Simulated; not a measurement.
# Zn2P2Yb, PBE: a self-consistent calculation at fixed positions

Program: an electronic-structure code (development build), plane waves with its own PAW datasets. The cell is strained, with displaced atoms. It was generated, and needn't be a real material.

## Input

Lengths are in Å, energies in eV and positions fractional. Keys for the starting density, mixing and convergence are left out.

```yaml
crystal:
  lattice:
    - [2.003865, 3.541823, 0.00669]
    - [-1.970256, 3.522419, 0.033695]
    - [-0.045137, 0.038971, 6.783771]
  atoms:
    - { symbol: Zn, position: [0.398434, 0.345074, 0.597046] }
    - { symbol: Zn, position: [0.708927, 0.622579, 0.381071] }
    - { symbol: P, position: [0.360383, 0.308074, 0.268447] }
    - { symbol: P, position: [0.717122, 0.6036, 0.751385] }
    - { symbol: Yb, position: [0.969707, 0.006052, 0.982089] }
kpoints:
  mp_grid: { grid: [5, 5, 3], shift: [0.5, 0.0, 0.5] }
magnetization:
  spin_polarized: false
scf:
  occupations: { method: cold, width: 0.01 }
  lower_state_search: "off"
hamiltonian:
  pseudopotentials: { kind: paw }
  xc: pbe
basis:
  ecutwfc: 420
```

## Result

- Free energy: -21947.3702 eV per cell, -4389.4740 eV per atom (its zero depends on the PAW datasets)
- Energy extrapolated to zero smearing: -21947.3701 eV per cell
- Valence electrons: 58
- k-points at the start of the run: 38
- Spin: not polarised

Electrons near each atom are the smooth valence density's integral over a sphere (radii in Å: Zn 1.40, P 1.39, Yb 1.40). The spheres may overlap, only waves up to 11 Å⁻¹ are summed, and the values aren't ionic charges.

| Atom | Electrons |
|---|---|
| Zn 1 | 11.50 |
| Zn 2 | 11.42 |
| P 3 | 4.72 |
| P 4 | 4.72 |
| Yb 5 | 22.11 |

Long-wave Fourier components of the smooth valence density, as its integral over the cell times exp(-iG·r), in electrons:

| h k l | d, Å | Re | Im |
|---|---|---|---|
| 0 0 1 | 6.783 | 4.20 | 1.33 |
| 1 1 0 | 3.532 | 10.6 | 3.78 |
| 1 0 0 | 3.478 | 5.88 | 7.29 |
| 0 1 0 | 3.449 | 3.43 | -2.66 |
| 0 0 2 | 3.392 | 16.3 | 5.08 |
| 1 1 1 | 3.147 | 13.4 | 5.46 |
| 1 1 -1 | 3.118 | 26.7 | -3.88 |
| 1 0 -1 | 3.103 | 19.0 | 1.23 |
| 0 1 1 | 3.096 | 30.4 | 3.46 |
| 1 0 1 | 3.087 | 28.5 | 1.75 |
| 0 1 -1 | 3.053 | 19.7 | -1.44 |
| 1 1 2 | 2.461 | 27.3 | 3.94 |
| 0 1 2 | 2.439 | 2.70 | -0.24 |
| 1 0 -2 | 2.436 | 24.0 | -5.29 |

This state isn't known to be the ground state.
